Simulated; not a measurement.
# Nd2Rb2O4, PBE: a self-consistent calculation at fixed positions

Program: an electronic-structure code (development build), plane waves with its own PAW datasets. The cell matches entry 1534329 of the Crystallography Open Database, at 0.989 times its volume per atom.

## Input

Lengths are in Å, energies in eV and positions fractional. Keys for the starting density, mixing and convergence are left out.

```yaml
crystal:
  lattice:
    - [0.0, 6.278604, 0.0]
    - [-1.812477, 1.046434, 6.503265]
    - [1.812477, 1.046434, 6.503265]
  symmetry: { detect: false, time_reversal: true }
  atoms:
    - { symbol: Nd, position: [0.25, 0.25, 0.25], spin: 3.0 }
    - { symbol: Nd, position: [0.75, 0.75, 0.75], spin: 3.0 }
    - { symbol: Rb, position: [0.0, 0.0, 0.0] }
    - { symbol: Rb, position: [0.5, 0.5, 0.5] }
    - { symbol: O, position: [0.39, 0.83, 0.83] }
    - { symbol: O, position: [0.89, 0.33, 0.33] }
    - { symbol: O, position: [0.11, 0.67, 0.67] }
    - { symbol: O, position: [0.61, 0.17, 0.17] }
kpoints:
  mp_grid: { grid: [3, 5, 5], shift: [0.5, 0.5, 0.5] }
magnetization:
  spin_polarized: true
  magnetic_field: 21.43
scf:
  occupations: { method: fermi_dirac, width: 0.1098 }
  lower_state_search: "off"
hamiltonian:
  pseudopotentials: { kind: paw }
  xc: pbe
basis:
  ecutwfc: 420
```

## Result

- Free energy: -23476.5013 eV per cell, -2934.5627 eV per atom (its zero depends on the PAW datasets)
- Energy extrapolated to zero smearing: -23476.4332 eV per cell
- Valence electrons: 70
- k-points at the start of the run: 38
- Spin: collinear
- Total spin moment of the cell: about 6.0 μB

Electrons near each atom are the smooth valence density's integral over a sphere (radii in Å: Nd 1.40, Rb 1.40, O 0.95). The spheres may overlap, only waves up to 11 Å⁻¹ are summed, and the values aren't ionic charges. The spin moments are the program's own, from other spheres that don't overlap.

| Atom | Electrons | Spin moment, μB |
|---|---|---|
| Nd 1 | 11.74 | 2.88 |
| Nd 2 | 11.74 | 2.88 |
| Rb 3 | 7.49 | 0.01 |
| Rb 4 | 7.49 | 0.01 |
| O 5 | 5.66 | -0.04 |
| O 6 | 5.66 | -0.04 |
| O 7 | 5.66 | -0.04 |
| O 8 | 5.66 | -0.04 |

Long-wave Fourier components of the smooth valence density, as its integral over the cell times exp(-iG·r), in electrons:

| h k l | d, Å | Re | Im |
|---|---|---|---|
| 0 1 1 | 6.503 | -21.0 | 0.00 |
| 0 2 2 | 3.252 | 15.3 | 0.00 |
| 1 1 0 | 3.099 | -1.49 | 0.00 |
| 1 0 1 | 3.099 | -1.49 | 0.00 |
| 2 0 0 | 3.099 | -1.49 | 0.00 |
| 1 -1 0 | 2.988 | 4.43 | 0.00 |
| 1 0 -1 | 2.988 | 4.43 | 0.00 |
| 2 1 1 | 2.988 | 4.43 | 0.00 |
| 1 2 1 | 2.640 | 30.4 | 0.00 |
| 1 1 2 | 2.640 | 30.4 | 0.00 |
| 2 -1 -1 | 2.640 | 30.4 | 0.00 |
| 1 -2 -1 | 2.446 | 8.58 | 0.00 |
| 1 -1 -2 | 2.446 | 8.58 | 0.00 |
| 2 2 2 | 2.446 | 8.58 | 0.00 |

This state isn't known to be the ground state. An open f shell has many self-consistent states, and a run often ends in a higher one.
